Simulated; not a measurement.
# Yb4Zn4Sn4, PBE: a self-consistent calculation at fixed positions

Program: an electronic-structure code (development build), plane waves with its own PAW datasets. The cell is strained, with displaced atoms. It was generated, and needn't be a real material.

## Input

Lengths are in Å, energies in eV and positions fractional. Keys for the starting density, mixing and convergence are left out.

```yaml
crystal:
  lattice:
    - [6.639199, 3.962454, 0.106809]
    - [-2.347386, 4.195103, 0.020797]
    - [0.069158, 0.078545, 7.56797]
  atoms:
    - { symbol: Yb, position: [0.980181, 0.041592, 0.223631] }
    - { symbol: Yb, position: [0.470192, 0.52807, 0.315446] }
    - { symbol: Yb, position: [0.994263, 0.006761, 0.737384] }
    - { symbol: Yb, position: [0.475293, 0.444507, 0.744769] }
    - { symbol: Zn, position: [0.160994, 0.498201, 0.02924] }
    - { symbol: Zn, position: [0.664637, 0.924854, 0.02159] }
    - { symbol: Zn, position: [0.279943, 0.070056, 0.558976] }
    - { symbol: Zn, position: [0.783972, 0.508773, 0.575551] }
    - { symbol: Sn, position: [0.188853, 0.471311, 0.488329] }
    - { symbol: Sn, position: [0.682273, 0.073138, 0.460494] }
    - { symbol: Sn, position: [0.308592, 0.986593, 0.990087] }
    - { symbol: Sn, position: [0.837098, 0.585898, 0.006159] }
kpoints:
  mp_grid: { grid: [3, 4, 3], shift: [0.5, 0.0, 0.0] }
magnetization:
  spin_polarized: false
scf:
  occupations: { method: fermi_dirac }
  lower_state_search: "off"
hamiltonian:
  pseudopotentials: { kind: paw }
  xc: pbe
basis:
  ecutwfc: 420
```

## Result

- Free energy: -92552.1299 eV per cell, -7712.6775 eV per atom (its zero depends on the PAW datasets)
- Energy extrapolated to zero smearing: -92551.9632 eV per cell
- Valence electrons: 200
- k-points at the start of the run: 19
- Spin: not polarised

Electrons near each atom are the smooth valence density's integral over a sphere (radii in Å: Yb 1.40, Zn 1.40, Sn 1.40). The spheres may overlap, only waves up to 11 Å⁻¹ are summed, and the values aren't ionic charges.

| Atom | Electrons |
|---|---|
| Yb 1 | 22.11 |
| Yb 2 | 22.20 |
| Yb 3 | 22.10 |
| Yb 4 | 22.12 |
| Zn 5 | 11.36 |
| Zn 6 | 11.64 |
| Zn 7 | 11.75 |
| Zn 8 | 11.33 |
| Sn 9 | 12.76 |
| Sn 10 | 12.47 |
| Sn 11 | 12.39 |
| Sn 12 | 12.70 |

Long-wave Fourier components of the smooth valence density, as its integral over the cell times exp(-iG·r), in electrons:

| h k l | d, Å | Re | Im |
|---|---|---|---|
| 1 0 0 | 7.727 | 2.54 | -5.16 |
| 0 0 1 | 7.566 | -5.67 | 3.97 |
| 1 0 1 | 5.479 | 15.9 | 1.26 |
| 1 0 -1 | 5.335 | 9.86 | 3.38 |
| 0 1 0 | 4.805 | -0.71 | -9.03 |
| 1 1 0 | 4.132 | 35.1 | 7.23 |
| 0 1 1 | 4.071 | 18.0 | 17.1 |
| 0 1 -1 | 4.041 | 5.41 | 19.1 |
| 1 -1 0 | 4.031 | 53.8 | 7.81 |
| 2 0 0 | 3.863 | 20.0 | 10.1 |
| 0 0 2 | 3.783 | 1.21 | -10.1 |
| 1 1 1 | 3.659 | -16.7 | -5.20 |
| 1 1 -1 | 3.595 | -19.3 | -2.84 |
| 1 -1 1 | 3.568 | 19.6 | 5.52 |

This state isn't known to be the ground state.
